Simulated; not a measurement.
# I16Zr8, PBEsol: a self-consistent calculation at fixed positions

Program: an electronic-structure code (development build), plane waves with its own PAW datasets. The cell is a slab in vacuum. It was generated, and needn't be a real material.

## Input

Lengths are in Å, energies in eV and positions fractional. Keys for the starting density, mixing and convergence are left out.

```yaml
crystal:
  lattice:
    - [6.563801, 0.0, 0.0]
    - [-1.784841, -14.659376, 0.0]
    - [0.0, 0.0, 17.467471]
  atoms:
    - { symbol: I, position: [0.052123, 0.87225, 0.041394] }
    - { symbol: I, position: [0.033889, 0.867987, 0.255368] }
    - { symbol: I, position: [0.951713, 0.096046, 0.142038] }
    - { symbol: I, position: [0.90754, 0.100248, 0.370988] }
    - { symbol: I, position: [0.452375, 0.168124, 0.045541] }
    - { symbol: I, position: [0.470225, 0.148802, 0.242249] }
    - { symbol: I, position: [0.563937, 0.858453, 0.161755] }
    - { symbol: I, position: [0.520399, 0.83984, 0.359243] }
    - { symbol: Zr, position: [0.728594, 0.998985, 0.05311] }
    - { symbol: Zr, position: [0.758838, 0.001147, 0.268468] }
    - { symbol: Zr, position: [0.26148, 0.009685, 0.167236] }
    - { symbol: Zr, position: [0.292798, 0.015828, 0.377226] }
    - { symbol: Zr, position: [0.186557, 0.499284, 0.068227] }
    - { symbol: Zr, position: [0.22452, 0.52664, 0.271008] }
    - { symbol: Zr, position: [0.80324, 0.488786, 0.149339] }
    - { symbol: Zr, position: [0.810855, 0.491635, 0.365564] }
    - { symbol: I, position: [0.586713, 0.597009, 0.050011] }
    - { symbol: I, position: [0.605464, 0.5996, 0.274933] }
    - { symbol: I, position: [0.377301, 0.401854, 0.168583] }
    - { symbol: I, position: [0.416339, 0.398498, 0.378145] }
    - { symbol: I, position: [0.936225, 0.343155, 0.065793] }
    - { symbol: I, position: [0.889151, 0.353635, 0.26622] }
    - { symbol: I, position: [0.114263, 0.642691, 0.167427] }
    - { symbol: I, position: [0.121275, 0.659545, 0.364391] }
kpoints:
  mp_grid: { grid: [3, 2, 1], shift: [0.5, 0.5, 0.0] }
magnetization:
  spin_polarized: false
scf:
  occupations: { method: fermi_dirac, width: 0.0395 }
  lower_state_search: "off"
hamiltonian:
  pseudopotentials: { kind: paw }
  xc: pbesol
basis:
  ecutwfc: 420
```

## Result

- Free energy: -151951.8461 eV per cell, -6331.3269 eV per atom (its zero depends on the PAW datasets)
- Energy extrapolated to zero smearing: -151951.8013 eV per cell
- Valence electrons: 368
- k-points at the start of the run: 3
- Spin: not polarised

Electrons near each atom are the smooth valence density's integral over a sphere (radii in Å: I 1.40, Zr 1.40). The spheres may overlap, only waves up to 11 Å⁻¹ are summed, and the values aren't ionic charges.

| Atom | Electrons |
|---|---|
| I 1 | 15.09 |
| I 2 | 15.15 |
| I 3 | 15.42 |
| I 4 | 15.28 |
| I 5 | 15.06 |
| I 6 | 15.15 |
| I 7 | 15.12 |
| I 8 | 15.08 |
| Zr 9 | 10.11 |
| Zr 10 | 10.23 |
| Zr 11 | 10.14 |
| Zr 12 | 9.83 |
| Zr 13 | 10.26 |
| Zr 14 | 10.32 |
| Zr 15 | 10.15 |
| Zr 16 | 10.09 |
| I 17 | 15.17 |
| I 18 | 15.28 |
| I 19 | 15.26 |
| I 20 | 15.16 |
| I 21 | 15.21 |
| I 22 | 15.15 |
| I 23 | 15.24 |
| I 24 | 15.17 |

Long-wave Fourier components of the smooth valence density, as the integral over the cell of the density times exp(-iG·r), in electrons:

| h k l | d, Å | Re | Im |
|---|---|---|---|
| 0 0 1 | 17.468 | 65.3 | -261 |
| 0 1 0 | 14.659 | -5.18 | 2.41 |
| 0 1 1 | 11.229 | 7.60 | -2.41 |
| 0 1 -1 | 11.229 | -2.28 | -14.7 |
| 0 0 2 | 8.734 | -59.1 | -31.5 |
| 0 1 2 | 7.503 | -6.39 | -10.5 |
| 0 1 -2 | 7.503 | 15.4 | -7.26 |
| 0 2 0 | 7.330 | 67.7 | -1.00 |
| 0 2 1 | 6.759 | 8.68 | -49.2 |
| 0 2 -1 | 6.759 | 9.50 | 51.2 |
| 1 0 0 | 6.516 | 5.30 | -0.61 |
| 1 -1 0 | 6.241 | -6.11 | 5.89 |
| 1 0 1 | 6.105 | 6.72 | 1.38 |
| 1 0 -1 | 6.105 | 8.87 | 8.80 |

This state isn't known to be the ground state.
